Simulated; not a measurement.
# Cu2Na2Te2, PBE with spin-orbit coupling: a self-consistent calculation at fixed positions

Program: an electronic-structure code (development build), plane waves with its own PAW datasets. The cell is strained, with displaced atoms. It was generated, and needn't be a real material.

## Input

Lengths are in Å, energies in eV and positions fractional. Keys for the starting density, mixing and convergence are left out.

```yaml
crystal:
  lattice:
    - [4.415855, -0.02315, 0.009452]
    - [-0.02315, 4.424389, 0.011965]
    - [0.015344, 0.019423, 7.16431]
  atoms:
    - { symbol: Cu, position: [0.747822, 0.241731, 0.502523] }
    - { symbol: Cu, position: [0.234181, 0.75943, 0.474182] }
    - { symbol: Na, position: [0.229027, 0.208543, 0.158677] }
    - { symbol: Na, position: [0.768874, 0.720692, 0.838315] }
    - { symbol: Te, position: [0.233284, 0.227345, 0.743092] }
    - { symbol: Te, position: [0.758583, 0.728414, 0.277204] }
kpoints:
  mp_grid: { grid: [4, 4, 3], shift: [0.0, 0.0, 0.0] }
magnetization:
  noncollinear: true
  spin_orbit: true
scf:
  occupations: { method: gaussian, width: 0.0117 }
hamiltonian:
  pseudopotentials: { kind: paw_fr }
  xc: pbe
basis:
  ecutwfc: 420
```

## Result

- Free energy: -30191.8607 eV per cell, -5031.9768 eV per atom (its zero depends on the PAW datasets)
- Energy extrapolated to zero smearing: -30191.8607 eV per cell
- Valence electrons: 88
- k-points at the start of the run: 26
- Spin: spinor wavefunctions, with every site's spin moment under 0.01 μB

Electrons near each atom are the smooth valence density's integral over a sphere (radii in Å: Cu 1.40, Na 1.40, Te 1.40). The spheres may overlap, only waves up to 11 Å⁻¹ are summed, and the values aren't ionic charges.

| Atom | Electrons |
|---|---|
| Cu 1 | 18.36 |
| Cu 2 | 18.40 |
| Na 3 | 8.27 |
| Na 4 | 8.26 |
| Te 5 | 14.16 |
| Te 6 | 14.22 |

Long-wave Fourier components of the smooth valence density, as the integral over the cell of the density times exp(-iG·r), in electrons:

| h k l | d, Å | Re | Im |
|---|---|---|---|
| 0 0 1 | 7.164 | -30.0 | -2.30 |
| 0 1 0 | 4.424 | 2.51 | 0.11 |
| 1 0 0 | 4.416 | 5.28 | 0.12 |
| 0 1 1 | 3.773 | 11.7 | -0.98 |
| 1 0 1 | 3.766 | 6.72 | -1.56 |
| 0 1 -1 | 3.755 | -14.2 | -1.47 |
| 1 0 -1 | 3.752 | -7.75 | -2.06 |
| 0 0 2 | 3.582 | 3.29 | 7.12 |
| 1 -1 0 | 3.142 | 3.00 | -6.91 |
| 1 1 0 | 3.109 | -2.42 | -4.63 |
| 1 -1 -1 | 2.878 | 33.9 | -1.68 |
| 1 -1 1 | 2.877 | 32.4 | 2.70 |
| 1 1 1 | 2.859 | -33.3 | -5.29 |
| 1 1 -1 | 2.845 | -32.8 | -0.43 |

This state isn't known to be the ground state.
